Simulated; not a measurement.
# Cu2O4Ag2, PBE with spin-orbit coupling: a self-consistent calculation at fixed positions

Program: an electronic-structure code (development build), plane waves with its own PAW datasets. The cell is a known structure type with other elements put in, at an estimated volume. It was generated, and needn't be a real material.

## Input

Lengths are in Å, energies in eV and positions fractional. Keys for the starting density, mixing and convergence are left out.

```yaml
crystal:
  lattice:
    - [1.535623, 2.659775, 0.0]
    - [-1.535623, 2.659775, 0.0]
    - [0.0, 0.0, 12.526517]
  atoms:
    - { symbol: Cu, position: [0.0, 0.0, 0.0], spin: 1, spin_axis: [0.0, 0.0, 1.0] }
    - { symbol: Cu, position: [0.0, 0.0, 0.5], spin: 1, spin_axis: [0.0, 0.0, 1.0] }
    - { symbol: O, position: [0.3333, 0.3334, 0.0833] }
    - { symbol: O, position: [0.6666, 0.6667, 0.5833] }
    - { symbol: O, position: [0.3333, 0.3334, 0.4167] }
    - { symbol: O, position: [0.6667, 0.6667, 0.9167] }
    - { symbol: Ag, position: [0.3333, 0.3334, 0.25] }
    - { symbol: Ag, position: [0.6666, 0.6667, 0.75] }
kpoints:
  mp_grid: { grid: [7, 7, 2], shift: [0.0, 0.0, 0.0] }
magnetization:
  noncollinear: true
  spin_orbit: true
scf:
  occupations: { method: fermi_dirac }
hamiltonian:
  pseudopotentials: { kind: paw_fr }
  xc: pbe
basis:
  ecutwfc: 420
```

## Result

- Free energy: -30699.2740 eV per cell, -3837.4092 eV per atom (its zero depends on the PAW datasets)
- Energy extrapolated to zero smearing: -30699.1916 eV per cell
- Valence electrons: 100
- k-points at the start of the run: 98
- Spin: spinor wavefunctions
- Total spin moment of the cell: about (0.0, 0.0, 2.9) μB

Electrons near each atom are the smooth valence density's integral over a sphere (radii in Å: Cu 1.40, O 0.95, Ag 1.40). The spheres may overlap, only waves up to 11 Å⁻¹ are summed, and the values aren't ionic charges. The spin moments are the program's own, under a smooth weight round each atom that overlaps its neighbours', so an atom can show some of a neighbour's spin and they needn't add up to the total.

| Atom | Electrons | Spin moment (x, y, z), μB |
|---|---|---|
| Cu 1 | 18.80 | 0.00, 0.00, 0.71 |
| Cu 2 | 18.81 | 0.00, 0.00, 0.71 |
| O 3 | 5.58 | 0.00, 0.00, 0.37 |
| O 4 | 5.58 | 0.00, 0.00, 0.37 |
| O 5 | 5.58 | 0.00, 0.00, 0.37 |
| O 6 | 5.58 | 0.00, 0.00, 0.37 |
| Ag 7 | 18.07 | 0.00, 0.00, 0.07 |
| Ag 8 | 18.07 | 0.00, 0.00, 0.07 |

Long-wave Fourier components of the smooth valence density, as the integral over the cell of the density times exp(-iG·r), in electrons:

| h k l | d, Å | Re | Im |
|---|---|---|---|
| 0 0 2 | 6.263 | 12.3 | 0.00 |
| 0 0 4 | 3.132 | 46.2 | 0.00 |
| 0 1 0 | 2.660 | 7.67 | 0.01 |
| 1 0 0 | 2.660 | 7.67 | 0.00 |
| 1 1 0 | 2.660 | 7.68 | 0.00 |
| 0 1 1 | 2.602 | -26.3 | 0.01 |
| 0 1 -1 | 2.602 | 26.3 | -0.01 |
| 1 0 1 | 2.602 | -26.3 | -0.01 |
| 1 0 -1 | 2.602 | 26.3 | 0.01 |
| 1 1 1 | 2.602 | 26.3 | 0.00 |
| 1 1 -1 | 2.602 | -26.3 | 0.00 |
| 0 1 2 | 2.448 | 32.8 | 0.00 |
| 0 1 -2 | 2.448 | 32.8 | 0.00 |
| 1 0 2 | 2.448 | 32.8 | 0.00 |

This state isn't known to be the ground state.
